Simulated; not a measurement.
# AgNMn3, a composed functional: a self-consistent calculation at fixed positions

Program: an electronic-structure code (development build), plane waves with its own PAW datasets. The cell matches entry 1509463 of the Crystallography Open Database, at 0.983 times its volume per atom.

## Input

Lengths are in Å, energies in eV and positions fractional. Keys for the starting density, mixing and convergence are left out.

```yaml
crystal:
  lattice:
    - [3.996707, 0.0, 0.0]
    - [0.0, 3.996707, 0.0]
    - [0.0, 0.0, 3.996707]
  atoms:
    - { symbol: Ag, position: [0.0, 0.0, 0.0] }
    - { symbol: "N", position: [0.5, 0.5, 0.5] }
    - { symbol: Mn, position: [0.0, 0.5, 0.5], spin: 4.5 }
    - { symbol: Mn, position: [0.5, 0.0, 0.5], spin: 4.5 }
    - { symbol: Mn, position: [0.5, 0.5, 0.0], spin: 4.5 }
kpoints:
  mp_grid: { grid: [3, 3, 3], shift: [0, 0, 0] }
magnetization:
  spin_polarized: true
scf:
  occupations: { method: gaussian, width: 0.011 }
hamiltonian:
  pseudopotentials: { kind: paw }
  xc:
    exchange: hjs_pbesol
    correlation: pbesol
    exx: { coeff: 0.188, omega: 0.295 }
basis:
  ecutwfc: 420
```

## Result

The hybrid ran on the mesh above. Its free energy and density were then corrected to a 5×5×5 mesh, by adding the change that a PBEsol run showed between the two meshes.

- Free energy: -19542.8501 eV per cell, -3908.5700 eV per atom (its zero depends on the PAW datasets)
- Valence electrons: 69
- Spin: collinear
- Total spin moment of the cell: about 10.9 μB

Electrons near each atom are the smooth valence density's integral over a sphere (radii in Å: Ag 1.40, N 1.02, Mn 1.40). The spheres may overlap, only waves up to 11 Å⁻¹ are summed, and the values aren't ionic charges. The spin moments are the program's own, from other spheres that don't overlap.

| Atom | Electrons | Spin moment, μB |
|---|---|---|
| Ag 1 | 18.30 | -0.02 |
| N 2 | 5.10 | -0.10 |
| Mn 3 | 14.65 | 3.33 |
| Mn 4 | 14.65 | 3.33 |
| Mn 5 | 14.64 | 3.37 |

Long-wave Fourier components of the smooth valence density, as its integral over the cell times exp(-iG·r), in electrons:

| h k l | d, Å | Re | Im |
|---|---|---|---|
| 0 0 1 | 3.997 | -0.98 | 0.00 |
| 0 1 0 | 3.997 | -0.95 | 0.00 |
| 1 0 0 | 3.997 | -0.95 | 0.00 |
| 0 1 1 | 2.826 | 5.25 | 0.00 |
| 0 1 -1 | 2.826 | 5.25 | 0.00 |
| 1 0 1 | 2.826 | 5.25 | 0.00 |
| 1 0 -1 | 2.826 | 5.25 | 0.00 |
| 1 1 0 | 2.826 | 5.25 | 0.00 |
| 1 -1 0 | 2.826 | 5.25 | 0.00 |
| 1 1 1 | 2.308 | 33.0 | 0.00 |
| 1 1 -1 | 2.308 | 33.0 | 0.00 |
| 1 -1 1 | 2.308 | 33.0 | 0.00 |
| 1 -1 -1 | 2.308 | 33.0 | 0.00 |
| 0 0 2 | 1.998 | 32.9 | 0.00 |

This state isn't known to be the ground state.
